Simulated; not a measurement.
# Sb4Y4Pd4, r2SCAN with spin-orbit coupling: a self-consistent calculation at fixed positions

Program: an electronic-structure code (development build), plane waves with its own PAW datasets. The cell is a known structure type with other elements put in, at an estimated volume. It was generated, and needn't be a real material.

## Input

Lengths are in Å, energies in eV and positions fractional. Keys for the starting density, mixing and convergence are left out.

```yaml
crystal:
  lattice:
    - [7.090804, 0.0, 0.0]
    - [0.0, 4.463231, 0.0]
    - [0.0, 0.0, 8.189702]
  atoms:
    - { symbol: Sb, position: [0.2584, 0.25, 0.109] }
    - { symbol: Sb, position: [0.2416, 0.75, 0.609] }
    - { symbol: Sb, position: [0.7584, 0.25, 0.391] }
    - { symbol: Sb, position: [0.7416, 0.75, 0.891] }
    - { symbol: "Y", position: [0.5201, 0.25, 0.6983] }
    - { symbol: "Y", position: [0.9799, 0.75, 0.1983] }
    - { symbol: "Y", position: [0.0201, 0.25, 0.8017] }
    - { symbol: "Y", position: [0.4799, 0.75, 0.3017] }
    - { symbol: Pd, position: [0.6549, 0.25, 0.068] }
    - { symbol: Pd, position: [0.8451, 0.75, 0.568] }
    - { symbol: Pd, position: [0.1549, 0.25, 0.432] }
    - { symbol: Pd, position: [0.3451, 0.75, 0.932] }
kpoints:
  mp_grid: { grid: [3, 4, 3], shift: [0.0, 0.0, 0.0] }
magnetization:
  noncollinear: true
  spin_orbit: true
scf:
  occupations: { method: methfessel_paxton, width: 0.0294 }
hamiltonian:
  pseudopotentials: { kind: paw_fr }
  xc: r2scan
basis:
  ecutwfc: 500
```

## Result

- Free energy: -69301.1293 eV per cell, -5775.0941 eV per atom (its zero depends on the PAW datasets)
- Energy extrapolated to zero smearing: -69301.1291 eV per cell
- Valence electrons: 176
- k-points at the start of the run: 12
- Spin: spinor wavefunctions, with every site's spin moment under 0.01 μB

Electrons near each atom are the smooth valence density's integral over a sphere (radii in Å: Sb 1.40, Y 1.40, Pd 1.40). The spheres may overlap, only waves up to 11 Å⁻¹ are summed, and the values aren't ionic charges.

| Atom | Electrons |
|---|---|
| Sb 1 | 13.37 |
| Sb 2 | 13.37 |
| Sb 3 | 13.37 |
| Sb 4 | 13.37 |
| Y 5 | 8.86 |
| Y 6 | 8.86 |
| Y 7 | 8.86 |
| Y 8 | 8.86 |
| Pd 9 | 17.38 |
| Pd 10 | 17.38 |
| Pd 11 | 17.38 |
| Pd 12 | 17.38 |

Long-wave Fourier components of the smooth valence density, as the integral over the cell of the density times exp(-iG·r), in electrons:

| h k l | d, Å | Re | Im |
|---|---|---|---|
| 1 0 1 | 5.361 | -23.4 | 0.00 |
| 1 0 -1 | 5.361 | -23.4 | 0.00 |
| 0 0 2 | 4.095 | 23.8 | 0.00 |
| 0 1 1 | 3.919 | -24.7 | 0.00 |
| 0 1 -1 | 3.919 | 24.7 | 0.00 |
| 1 0 2 | 3.546 | -4.97 | 0.00 |
| 1 0 -2 | 3.546 | 4.97 | 0.00 |
| 2 0 0 | 3.545 | -35.4 | 0.00 |
| 1 1 1 | 3.430 | 7.25 | 0.00 |
| 1 1 -1 | 3.430 | 7.25 | 0.00 |
| 1 -1 1 | 3.430 | -7.25 | 0.00 |
| 1 -1 -1 | 3.430 | -7.25 | 0.00 |
| 2 0 1 | 3.254 | -11.2 | 0.00 |
| 2 0 -1 | 3.254 | 11.2 | 0.00 |

This state isn't known to be the ground state.
